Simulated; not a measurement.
# Zr4Ni2, a composed functional: a self-consistent calculation at fixed positions

Program: an electronic-structure code (development build), plane waves with its own PAW datasets. The cell is strained, with displaced atoms. It was generated, and needn't be a real material.

## Input

Lengths are in Å, energies in eV and positions fractional. Keys for the starting density, mixing and convergence are left out.

```yaml
crystal:
  lattice:
    - [-0.075745, 0.0647, 5.313331]
    - [3.241903, -3.204312, 2.570148]
    - [3.331434, 3.218099, -2.663469]
  atoms:
    - { symbol: Zr, position: [0.700343, 0.433972, 0.831979] }
    - { symbol: Zr, position: [0.163585, 0.180204, 0.470878] }
    - { symbol: Zr, position: [0.357823, 0.495227, 0.200759] }
    - { symbol: Zr, position: [0.85019, 0.806956, 0.518921] }
    - { symbol: Ni, position: [0.259884, 0.005584, 0.027064], spin: 2.0 }
    - { symbol: Ni, position: [0.764351, 0.0002, 0.004633], spin: 2.0 }
kpoints:
  mp_grid: { grid: [3, 2, 2], shift: [0, 0, 0] }
magnetization:
  spin_polarized: true
scf:
  occupations: { method: fermi_dirac }
hamiltonian:
  pseudopotentials: { kind: paw }
  xc: { exchange: pbe, correlation: pbe, exx: { coeff: 0.145 } }
basis:
  ecutwfc: 420
```

## Result

The hybrid ran on the mesh above. Its free energy and density were then corrected to a 4×4×4 mesh, by adding the change that a PBE run showed between the two meshes.

- Free energy: -28418.0283 eV per cell, -4736.3380 eV per atom (its zero depends on the PAW datasets)
- Valence electrons: 84
- k-points at the start of the run: 8
- Spin: collinear
- Total spin moment of the cell: about 0.8 μB

Electrons near each atom are the smooth valence density's integral over a sphere (radii in Å: Zr 1.40, Ni 1.38). The spheres may overlap, only waves up to 11 Å⁻¹ are summed, and the values aren't ionic charges. The spin moments are the program's own, from other spheres that don't overlap.

| Atom | Electrons | Spin moment, μB |
|---|---|---|
| Zr 1 | 10.12 | 0.02 |
| Zr 2 | 10.10 | 0.07 |
| Zr 3 | 10.03 | 0.04 |
| Zr 4 | 10.01 | 0.06 |
| Ni 5 | 17.89 | 0.21 |
| Ni 6 | 17.88 | 0.21 |

Long-wave Fourier components of the smooth valence density, as its integral over the cell times exp(-iG·r), in electrons:

| h k l | d, Å | Re | Im |
|---|---|---|---|
| 0 0 1 | 4.627 | 21.3 | -4.44 |
| 0 1 0 | 4.605 | 21.9 | -4.10 |
| 1 0 -1 | 4.189 | 5.80 | -0.22 |
| 1 0 0 | 4.159 | 1.81 | 0.98 |
| 1 1 0 | 4.074 | 1.19 | 0.44 |
| 1 1 -1 | 4.060 | 5.64 | -1.39 |
| 0 1 1 | 3.286 | 18.6 | -4.18 |
| 0 1 -1 | 3.243 | 18.1 | -0.08 |
| 2 1 -1 | 2.655 | -5.59 | 0.63 |
| 1 -1 -1 | 2.603 | -14.1 | 3.42 |
| 1 0 -2 | 2.586 | 15.9 | 0.40 |
| 1 -1 0 | 2.585 | 12.8 | -1.95 |
| 1 0 1 | 2.564 | -16.9 | 2.97 |
| 1 1 1 | 2.554 | 11.3 | -0.10 |

This state isn't known to be the ground state.
